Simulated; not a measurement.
# Rh4S8, PBE: a self-consistent calculation at fixed positions

Program: an electronic-structure code (development build), plane waves with its own PAW datasets. The cell is strained, with displaced atoms. It was generated, and needn't be a real material.

## Input

Lengths are in Å, energies in eV and positions fractional. Keys for the starting density, mixing and convergence are left out.

```yaml
crystal:
  lattice:
    - [5.590527, -0.047818, -0.058232]
    - [-0.047818, 5.506873, -0.000517]
    - [-0.058232, -0.000517, 5.832927]
  atoms:
    - { symbol: Rh, position: [0.995048, 0.005832, 0.986862] }
    - { symbol: Rh, position: [0.482602, 0.01697, 0.514036] }
    - { symbol: Rh, position: [0.507511, 0.518652, 0.984074] }
    - { symbol: Rh, position: [0.986716, 0.490185, 0.53601] }
    - { symbol: S, position: [0.369076, 0.384481, 0.376899] }
    - { symbol: S, position: [0.108227, 0.591364, 0.869889] }
    - { symbol: S, position: [0.893343, 0.106436, 0.622017] }
    - { symbol: S, position: [0.622045, 0.86236, 0.107694] }
    - { symbol: S, position: [0.620539, 0.624794, 0.651278] }
    - { symbol: S, position: [0.910674, 0.384559, 0.12445] }
    - { symbol: S, position: [0.137983, 0.868084, 0.415801] }
    - { symbol: S, position: [0.389174, 0.119571, 0.887018] }
kpoints:
  mp_grid: { grid: [3, 3, 3], shift: [0.5, 0.0, 0.0] }
magnetization:
  spin_polarized: false
scf:
  occupations: { method: fermi_dirac }
  lower_state_search: "off"
hamiltonian:
  pseudopotentials: { kind: paw }
  xc: pbe
basis:
  ecutwfc: 420
```

## Result

- Free energy: -32830.6101 eV per cell, -2735.8842 eV per atom (its zero depends on the PAW datasets)
- Energy extrapolated to zero smearing: -32830.4775 eV per cell
- Valence electrons: 116
- k-points at the start of the run: 14
- Spin: not polarised

Electrons near each atom are the smooth valence density's integral over a sphere (radii in Å: Rh 1.40, S 1.32). The spheres may overlap, only waves up to 11 Å⁻¹ are summed, and the values aren't ionic charges.

| Atom | Electrons |
|---|---|
| Rh 1 | 16.58 |
| Rh 2 | 16.72 |
| Rh 3 | 16.92 |
| Rh 4 | 16.89 |
| S 5 | 5.44 |
| S 6 | 5.75 |
| S 7 | 5.67 |
| S 8 | 5.66 |
| S 9 | 5.67 |
| S 10 | 5.52 |
| S 11 | 5.62 |
| S 12 | 5.55 |

Long-wave Fourier components of the smooth valence density, as its integral over the cell times exp(-iG·r), in electrons:

| h k l | d, Å | Re | Im |
|---|---|---|---|
| 0 0 1 | 5.832 | 0.53 | 9.01 |
| 1 0 0 | 5.589 | 0.74 | -0.32 |
| 0 1 0 | 5.506 | -0.87 | -0.74 |
| 1 0 -1 | 4.077 | 0.48 | 1.04 |
| 0 1 -1 | 4.005 | -0.51 | 4.12 |
| 0 1 1 | 4.003 | -1.46 | 1.14 |
| 1 0 1 | 3.995 | -1.51 | 4.27 |
| 1 -1 0 | 3.957 | 0.55 | 0.12 |
| 1 1 0 | 3.889 | -1.95 | -4.37 |
| 1 -1 -1 | 3.296 | 36.3 | 6.07 |
| 1 1 -1 | 3.257 | 33.9 | 0.26 |
| 1 -1 1 | 3.253 | 37.4 | 4.17 |
| 1 1 1 | 3.214 | 35.0 | -1.84 |
| 0 0 2 | 2.916 | 41.4 | -2.76 |

This state isn't known to be the ground state.
